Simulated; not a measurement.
# Au4Pr3, a composed functional +U: a self-consistent calculation at fixed positions

Program: an electronic-structure code (development build), plane waves with its own PAW datasets. The cell is a crystal's, with a point defect. It was generated, and needn't be a real material.

## Input

Lengths are in Å, energies in eV and positions fractional. Keys for the starting density, mixing and convergence are left out.

```yaml
crystal:
  lattice:
    - [3.714123, 0.01525, -3.581524]
    - [0.047634, 7.195012, 0.017135]
    - [3.791081, 0.032385, 3.658483]
  atoms:
    - { symbol: Au, position: [0.024654, 0.002384, 0.981168] }
    - { symbol: Au, position: [0.012265, 0.487085, 0.995778] }
    - { symbol: Au, position: [0.524415, 0.99748, 0.459269] }
    - { symbol: Au, position: [0.480526, 0.523449, 0.513088] }
    - { symbol: Pr, position: [0.013233, 0.740464, 0.474889] }
    - { symbol: Pr, position: [0.512391, 0.251104, 0.014363] }
    - { symbol: Pr, position: [0.505673, 0.737438, 0.977999] }
kpoints:
  mp_grid: { grid: [4, 3, 4], shift: [0.5, 0.5, 0.0] }
magnetization:
  spin_polarized: false
scf:
  occupations: { method: fermi_dirac }
hamiltonian:
  pseudopotentials: { kind: paw }
  xc: { exchange: { rpbe: 0.56, b88: 0.44 }, correlation: pbe }
  hubbard:
    projectors: all-electron-ortho-atomic
    sites: [{ species: Pr, l: f, u_eff: 2.02 }]
basis:
  ecutwfc: 420
```

## Result

- Free energy: -73554.3823 eV per cell, -10507.7689 eV per atom (its zero depends on the PAW datasets)
- Energy extrapolated to zero smearing: -73554.2411 eV per cell
- Valence electrons: 115
- k-points at the start of the run: 24
- Spin: not polarised

Electrons near each atom are the smooth valence density's integral over a sphere (radii in Å: Au 1.40, Pr 1.40). The spheres may overlap, only waves up to 11 Å⁻¹ are summed, and the values aren't ionic charges.

| Atom | Electrons |
|---|---|
| Au 1 | 17.81 |
| Au 2 | 17.84 |
| Au 3 | 17.82 |
| Au 4 | 17.88 |
| Pr 5 | 10.40 |
| Pr 6 | 10.38 |
| Pr 7 | 10.45 |

Eigenvalues of the Hubbard occupation matrices (for one spin):

- Pr 5 4f: 0.01 0.02 0.02 0.03 0.04 0.05 0.98
- Pr 6 4f: 0.01 0.02 0.02 0.03 0.03 0.05 0.98
- Pr 7 4f: 0.02 0.02 0.02 0.04 0.04 0.04 0.97

Long-wave Fourier components of the smooth valence density, as its integral over the cell times exp(-iG·r), in electrons:

| h k l | d, Å | Re | Im |
|---|---|---|---|
| 0 1 0 | 7.194 | -1.35 | 12.0 |
| 0 0 1 | 5.265 | 9.90 | -1.48 |
| 1 0 0 | 5.156 | -9.26 | -2.95 |
| 0 1 1 | 4.274 | -0.64 | -15.5 |
| 0 1 -1 | 4.224 | 0.62 | -8.15 |
| 1 1 0 | 4.202 | 1.15 | 7.04 |
| 1 -1 0 | 4.180 | -1.07 | -1.22 |
| 1 0 1 | 3.752 | 33.5 | 0.69 |
| 1 0 -1 | 3.619 | 31.4 | -4.89 |
| 0 2 0 | 3.597 | 32.4 | -3.59 |
| 1 1 1 | 3.344 | 3.14 | -4.40 |
| 1 -1 1 | 3.309 | -0.95 | 6.45 |
| 1 -1 -1 | 3.239 | 2.95 | -4.87 |
| 1 1 -1 | 3.227 | -3.14 | -14.7 |

This state isn't known to be the ground state.
